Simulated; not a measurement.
# SbTh, PBE0: a self-consistent calculation at fixed positions

Program: an electronic-structure code (development build), plane waves with its own PAW datasets. The cell is a known structure type with other elements put in, at an estimated volume. It was generated, and needn't be a real material.

## Input

Lengths are in Å, energies in eV and positions fractional. Keys for the starting density, mixing and convergence are left out.

```yaml
crystal:
  lattice:
    - [0.0, 3.129667, 3.129667]
    - [3.129667, 0.0, 3.129667]
    - [3.129667, 3.129667, 0.0]
  atoms:
    - { symbol: Sb, position: [0.5, 0.5, 0.5] }
    - { symbol: Th, position: [0.0, 0.0, 0.0] }
kpoints:
  mp_grid: { grid: [3, 3, 3], shift: [0, 0, 0] }
magnetization:
  spin_polarized: false
scf:
  occupations: { method: fermi_dirac, width: 0.1383 }
hamiltonian:
  pseudopotentials: { kind: paw }
  xc: pbe0
basis:
  ecutwfc: 420
```

## Result

The hybrid ran on the mesh above. Its free energy and density were then corrected to a 5×5×5 mesh, by adding the change that a PBE run showed between the two meshes.

- Free energy: -19722.4721 eV per cell, -9861.2361 eV per atom (its zero depends on the PAW datasets)
- Valence electrons: 27
- k-points at the start of the run: 4
- Spin: not polarised

Electrons near each atom are the smooth valence density's integral over a sphere (radii in Å: Sb 1.40, Th 1.40). The spheres may overlap, only waves up to 11 Å⁻¹ are summed, and the values aren't ionic charges.

| Atom | Electrons |
|---|---|
| Sb 1 | 13.42 |
| Th 2 | 8.47 |

Long-wave Fourier components of the smooth valence density, as its integral over the cell times exp(-iG·r), in electrons:

| h k l | d, Å | Re | Im |
|---|---|---|---|
| 0 1 0 | 3.614 | -5.10 | 0.00 |
| 1 0 0 | 3.614 | -5.10 | 0.00 |
| 0 0 1 | 3.614 | -5.10 | 0.00 |
| 1 1 1 | 3.614 | -5.10 | 0.00 |
| 0 1 1 | 3.130 | 13.2 | 0.00 |
| 1 0 1 | 3.130 | 13.2 | 0.00 |
| 1 1 0 | 3.130 | 13.2 | 0.00 |
| 0 1 -1 | 2.213 | 8.17 | 0.00 |
| 1 0 -1 | 2.213 | 8.17 | 0.00 |
| 1 -1 0 | 2.213 | 8.17 | 0.00 |
| 1 1 2 | 2.213 | 8.17 | 0.00 |
| 1 2 1 | 2.213 | 8.17 | 0.00 |
| 2 1 1 | 2.213 | 8.17 | 0.00 |
| 1 -1 1 | 1.887 | -4.62 | 0.00 |

This state isn't known to be the ground state.
